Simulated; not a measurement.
# Fe, r2SCAN: a self-consistent calculation at fixed positions

Program: an electronic-structure code (development build), plane waves with its own PAW datasets. The cell is a known structure type with other elements put in, then strained and with its atoms displaced. It was generated, and needn't be a real material.

## Input

Lengths are in Å, energies in eV and positions fractional. Keys for the starting density, mixing and convergence are left out.

```yaml
crystal:
  lattice:
    - [0.033278, 1.869622, 1.821555]
    - [1.898761, 0.017252, 1.837581]
    - [1.857637, 1.844524, 0.058376]
  atoms:
    - { symbol: Fe, position: [0.066247, 0.962027, 0.97976] }
kpoints:
  mp_grid: { grid: [8, 8, 8], shift: [0.0, 0.5, 0.0] }
magnetization:
  spin_polarized: true
scf:
  occupations: { method: fermi_dirac }
hamiltonian:
  pseudopotentials: { kind: paw }
  xc: r2scan
basis:
  ecutwfc: 500
```

## Result

- Free energy: -4485.7994 eV per cell, -4485.7994 eV per atom (its zero depends on the PAW datasets)
- Energy extrapolated to zero smearing: -4485.7850 eV per cell
- Valence electrons: 16
- k-points at the start of the run: 256
- Spin: collinear
- Total spin moment of the cell: about 2.8 μB

Electrons near each atom are the smooth valence density's integral over a sphere (radii in Å: Fe 1.40). The spheres may overlap, only waves up to 11 Å⁻¹ are summed, and the values aren't ionic charges. The spin moments are the program's own, from other spheres that don't overlap.

| Atom | Electrons | Spin moment, μB |
|---|---|---|
| Fe 1 | 15.77 | 2.92 |

Long-wave Fourier components of the smooth valence density, as its integral over the cell times exp(-iG·r), in electrons:

| h k l | d, Å | Re | Im |
|---|---|---|---|
| 1 1 1 | 2.163 | 8.98 | -0.45 |
| 0 1 0 | 2.135 | 8.63 | 2.10 |
| 1 0 0 | 2.110 | 8.04 | -3.55 |
| 0 0 1 | 2.072 | 8.56 | 1.09 |
| 0 1 1 | 1.860 | 7.25 | 2.78 |
| 1 0 1 | 1.848 | 7.39 | -2.20 |
| 1 1 0 | 1.799 | 7.36 | -1.32 |
| 1 2 1 | 1.320 | 4.77 | 0.91 |
| 1 -1 0 | 1.314 | 3.82 | -2.93 |
| 1 1 2 | 1.308 | 4.76 | 0.37 |
| 2 1 1 | 1.304 | 4.25 | -2.14 |
| 0 1 -1 | 1.274 | 4.52 | 0.51 |
| 1 0 -1 | 1.268 | 3.86 | -2.33 |
| 1 2 2 | 1.132 | 3.30 | 1.08 |

This state isn't known to be the ground state.
